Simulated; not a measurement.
# Mg, PBE: a self-consistent calculation at fixed positions

Program: an electronic-structure code (development build), plane waves with its own PAW datasets. The cell is a known structure type with other elements put in, then strained and with its atoms displaced. It was generated, and needn't be a real material.

## Input

Lengths are in Å, energies in eV and positions fractional. Keys for the starting density, mixing and convergence are left out.

```yaml
crystal:
  lattice:
    - [-0.048383, 2.024841, 2.182909]
    - [2.342886, -0.074849, 2.209375]
    - [2.221076, 1.929497, 0.046961]
  atoms:
    - { symbol: Mg, position: [0.012981, 0.00978, 0.002892] }
kpoints:
  mp_grid: { grid: [7, 7, 7], shift: [0.5, 0.5, 0.5] }
magnetization:
  spin_polarized: false
scf:
  occupations: { method: fermi_dirac }
  lower_state_search: "off"
hamiltonian:
  pseudopotentials: { kind: paw }
  xc: pbe
basis:
  ecutwfc: 420
```

## Result

- Free energy: -1923.7154 eV per cell, -1923.7154 eV per atom (its zero depends on the PAW datasets)
- Energy extrapolated to zero smearing: -1923.7089 eV per cell
- Valence electrons: 10
- k-points at the start of the run: 172
- Spin: not polarised

Electrons near each atom are the smooth valence density's integral over a sphere (radii in Å: Mg 1.40). The spheres may overlap, only waves up to 11 Å⁻¹ are summed, and the values aren't ionic charges.

| Atom | Electrons |
|---|---|
| Mg 1 | 8.99 |

Long-wave Fourier components of the smooth valence density, as its integral over the cell times exp(-iG·r), in electrons:

| h k l | d, Å | Re | Im |
|---|---|---|---|
| 0 1 0 | 2.568 | 6.56 | -0.40 |
| 1 0 0 | 2.535 | 6.49 | -0.53 |
| 1 1 1 | 2.454 | 6.32 | -1.03 |
| 0 0 1 | 2.388 | 6.32 | -0.12 |
| 0 1 1 | 2.300 | 6.18 | -0.49 |
| 1 1 0 | 2.172 | 5.97 | -0.86 |
| 1 0 1 | 2.010 | 5.75 | -0.58 |
| 1 2 1 | 1.606 | 4.79 | -1.08 |
| 1 -1 0 | 1.577 | 4.83 | -0.10 |
| 1 0 -1 | 1.553 | 4.75 | -0.30 |
| 2 1 1 | 1.484 | 4.41 | -1.09 |
| 0 1 -1 | 1.467 | 4.48 | -0.19 |
| 1 1 2 | 1.457 | 4.39 | -0.80 |
| 0 2 1 | 1.406 | 4.23 | -0.60 |

This state isn't known to be the ground state.
